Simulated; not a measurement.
# F6NaYCs2, PBE: a self-consistent calculation at fixed positions

Program: an electronic-structure code (development build), plane waves with its own PAW datasets. The cell is a known structure type with other elements put in, then strained and with its atoms displaced. It was generated, and needn't be a real material.

## Input

Lengths are in Å, energies in eV and positions fractional. Keys for the starting density, mixing and convergence are left out.

```yaml
crystal:
  lattice:
    - [0.211565, 4.643473, 4.688708]
    - [4.753829, 0.252176, 4.648097]
    - [4.670787, 4.51982, 0.335218]
  atoms:
    - { symbol: F, position: [0.760738, 0.23731, 0.244937] }
    - { symbol: F, position: [0.240638, 0.750976, 0.25177] }
    - { symbol: F, position: [0.242399, 0.755897, 0.751316] }
    - { symbol: F, position: [0.758697, 0.240265, 0.757779] }
    - { symbol: F, position: [0.241404, 0.248809, 0.760447] }
    - { symbol: F, position: [0.752706, 0.754987, 0.234195] }
    - { symbol: Na, position: [0.4944, 0.512407, 0.500699] }
    - { symbol: "Y", position: [0.989428, 0.007708, 0.991837] }
    - { symbol: Cs, position: [0.244478, 0.243243, 0.260945] }
    - { symbol: Cs, position: [0.753681, 0.760606, 0.743863] }
kpoints:
  mp_grid: { grid: [4, 4, 4], shift: [0.5, 0.5, 0.5] }
magnetization:
  spin_polarized: false
scf:
  occupations: { method: fermi_dirac }
  lower_state_search: "off"
hamiltonian:
  pseudopotentials: { kind: paw }
  xc: pbe
basis:
  ecutwfc: 420
```

## Result

- Free energy: -21543.0750 eV per cell, -2154.3075 eV per atom (its zero depends on the PAW datasets)
- Energy extrapolated to zero smearing: -21543.0750 eV per cell
- Valence electrons: 80
- k-points at the start of the run: 32
- Spin: not polarised

Electrons near each atom are the smooth valence density's integral over a sphere (radii in Å: F 0.96, Na 1.40, Y 1.40, Cs 1.40). The spheres may overlap, only waves up to 11 Å⁻¹ are summed, and the values aren't ionic charges.

| Atom | Electrons |
|---|---|
| F 1 | 6.70 |
| F 2 | 6.70 |
| F 3 | 6.70 |
| F 4 | 6.74 |
| F 5 | 6.70 |
| F 6 | 6.71 |
| Na 7 | 8.42 |
| Y 8 | 9.02 |
| Cs 9 | 6.71 |
| Cs 10 | 6.71 |

Long-wave Fourier components of the smooth valence density, as its integral over the cell times exp(-iG·r), in electrons:

| h k l | d, Å | Re | Im |
|---|---|---|---|
| 1 1 1 | 5.527 | 0.36 | 0.89 |
| 1 0 0 | 5.200 | 2.45 | 0.21 |
| 0 1 0 | 5.125 | 2.23 | 0.28 |
| 0 0 1 | 5.004 | 1.00 | 0.43 |
| 0 1 1 | 4.598 | 17.2 | -0.71 |
| 1 1 0 | 4.482 | 17.2 | 0.32 |
| 1 0 1 | 4.443 | 17.2 | 2.03 |
| 1 2 1 | 3.316 | 8.23 | -1.32 |
| 2 1 1 | 3.294 | 8.17 | 0.24 |
| 1 1 2 | 3.235 | 7.84 | 0.48 |
| 1 -1 0 | 3.157 | 7.66 | 2.53 |
| 1 0 -1 | 3.113 | 7.48 | 1.08 |
| 0 1 -1 | 3.033 | 7.05 | -1.23 |
| 1 2 2 | 2.850 | -3.11 | 1.10 |

This state isn't known to be the ground state.
